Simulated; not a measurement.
# YS, a composed functional: a self-consistent calculation at fixed positions

Program: an electronic-structure code (development build), plane waves with its own PAW datasets. The cell matches entry 1539528 of the Crystallography Open Database, at 1.011 times its volume per atom.

## Input

Lengths are in Å, energies in eV and positions fractional. Keys for the starting density, mixing and convergence are left out.

```yaml
crystal:
  lattice:
    - [0.0, 2.753822, 2.753822]
    - [2.753822, 0.0, 2.753822]
    - [2.753822, 2.753822, 0.0]
  atoms:
    - { symbol: "Y", position: [0.5, 0.5, 0.5] }
    - { symbol: S, position: [0.0, 0.0, 0.0] }
kpoints:
  mp_grid: { grid: [6, 6, 6], shift: [0.0, 0.0, 0.0] }
magnetization:
  spin_polarized: false
scf:
  occupations: { method: fermi_dirac, width: 0.0317 }
  lower_state_search: "off"
hamiltonian:
  pseudopotentials: { kind: paw }
  xc: { exchange: r2scan, correlation: pbesol }
basis:
  ecutwfc: 500
```

## Result

- Free energy: -4779.9268 eV per cell, -2389.9634 eV per atom (its zero depends on the PAW datasets)
- Energy extrapolated to zero smearing: -4779.9261 eV per cell
- Valence electrons: 17
- k-points at the start of the run: 16
- Spin: not polarised

Electrons near each atom are the smooth valence density's integral over a sphere (radii in Å: Y 1.40, S 1.32). The spheres may overlap, only waves up to 11 Å⁻¹ are summed, and the values aren't ionic charges.

| Atom | Electrons |
|---|---|
| Y 1 | 8.94 |
| S 2 | 5.59 |

Long-wave Fourier components of the smooth valence density, as its integral over the cell times exp(-iG·r), in electrons:

| h k l | d, Å | Re | Im |
|---|---|---|---|
| 0 0 1 | 3.180 | -2.64 | 0.00 |
| 0 1 0 | 3.180 | -2.64 | 0.00 |
| 1 0 0 | 3.180 | -2.64 | 0.00 |
| 1 1 1 | 3.180 | -2.64 | 0.00 |
| 0 1 1 | 2.754 | 7.00 | 0.00 |
| 1 0 1 | 2.754 | 7.00 | 0.00 |
| 1 1 0 | 2.754 | 7.00 | 0.00 |
| 0 1 -1 | 1.947 | 3.35 | 0.00 |
| 1 0 -1 | 1.947 | 3.35 | 0.00 |
| 1 1 2 | 1.947 | 3.35 | 0.00 |
| 1 2 1 | 1.947 | 3.35 | 0.00 |
| 1 -1 0 | 1.947 | 3.35 | 0.00 |
| 2 1 1 | 1.947 | 3.35 | 0.00 |
| 0 1 2 | 1.661 | -1.66 | 0.00 |

This state isn't known to be the ground state.
